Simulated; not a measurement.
# Co2O6BaPr, a composed functional +U: a self-consistent calculation at fixed positions

Program: an electronic-structure code (development build), plane waves with its own PAW datasets. The cell is strained, with displaced atoms. It was generated, and needn't be a real material.

## Input

Lengths are in Å, energies in eV and positions fractional. Keys for the starting density, mixing and convergence are left out.

```yaml
crystal:
  lattice:
    - [3.937406, -0.007259, -0.035601]
    - [-0.007259, 3.881669, -0.052205]
    - [-0.069518, -0.101942, 7.422359]
  atoms:
    - { symbol: Co, position: [0.497746, 0.495127, 0.259048] }
    - { symbol: Co, position: [0.499723, 0.484886, 0.761712] }
    - { symbol: O, position: [0.517209, 0.007254, 0.233504] }
    - { symbol: O, position: [0.012497, 0.504114, 0.223334] }
    - { symbol: O, position: [0.497339, 0.994825, 0.780693] }
    - { symbol: O, position: [0.995445, 0.511318, 0.785958] }
    - { symbol: Ba, position: [0.988145, 0.018217, 0.005469] }
    - { symbol: Pr, position: [0.996379, 0.98075, 0.509412] }
    - { symbol: O, position: [0.52157, 0.492928, 0.004874] }
    - { symbol: O, position: [0.502479, 0.489996, 0.498767] }
kpoints:
  mp_grid: { grid: [5, 5, 3], shift: [0.0, 0.0, 0.0] }
magnetization:
  spin_polarized: false
scf:
  occupations: { method: fermi_dirac, width: 0.0255 }
hamiltonian:
  pseudopotentials: { kind: paw }
  xc: { exchange: { pbe: 0.36, rpbe: 0.64 }, correlation: lyp }
  hubbard:
    projectors: all-electron-ortho-atomic
    sites:
      - { species: Co, l: d, u_eff: 3.25 }
      - { species: Pr, l: f, u_eff: 6.57 }
basis:
  ecutwfc: 420
```

## Result

- Free energy: -26555.5975 eV per cell, -2655.5598 eV per atom (its zero depends on the PAW datasets)
- Energy extrapolated to zero smearing: -26555.5865 eV per cell
- Valence electrons: 93
- k-points at the start of the run: 38
- Spin: not polarised

Electrons near each atom are the smooth valence density's integral over a sphere (radii in Å: Co 1.39, O 0.95, Ba 1.40, Pr 1.40). The spheres may overlap, only waves up to 11 Å⁻¹ are summed, and the values aren't ionic charges.

| Atom | Electrons |
|---|---|
| Co 1 | 17.84 |
| Co 2 | 17.68 |
| O 3 | 5.69 |
| O 4 | 5.68 |
| O 5 | 5.70 |
| O 6 | 5.69 |
| Ba 7 | 7.62 |
| Pr 8 | 10.16 |
| O 9 | 5.70 |
| O 10 | 5.76 |

Eigenvalues of the Hubbard occupation matrices (for one spin):

- Co 1 3d: 0.36 0.38 0.96 0.97 0.98
- Co 2 3d: 0.36 0.36 0.97 0.97 0.98
- Pr 8 4f: 0.01 0.01 0.01 0.02 0.02 0.02 0.99

Long-wave Fourier components of the smooth valence density, as its integral over the cell times exp(-iG·r), in electrons:

| h k l | d, Å | Re | Im |
|---|---|---|---|
| 0 0 1 | 7.419 | 1.62 | -0.02 |
| 1 0 0 | 3.937 | -25.1 | 1.32 |
| 0 1 0 | 3.881 | -25.1 | -1.53 |
| 0 0 2 | 3.710 | -23.8 | 3.53 |
| 1 0 -1 | 3.505 | -1.74 | 0.33 |
| 0 1 -1 | 3.478 | -2.93 | -1.69 |
| 1 0 1 | 3.451 | -1.82 | 1.20 |
| 0 1 1 | 3.401 | -2.53 | -0.66 |
| 1 -1 0 | 2.769 | 22.9 | -2.21 |
| 1 1 0 | 2.758 | 23.0 | 3.19 |
| 1 0 -2 | 2.725 | 22.8 | 4.90 |
| 0 1 -2 | 2.719 | 22.1 | 4.33 |
| 1 0 2 | 2.675 | 22.5 | -2.91 |
| 0 1 2 | 2.646 | 21.7 | -2.34 |

This state isn't known to be the ground state.
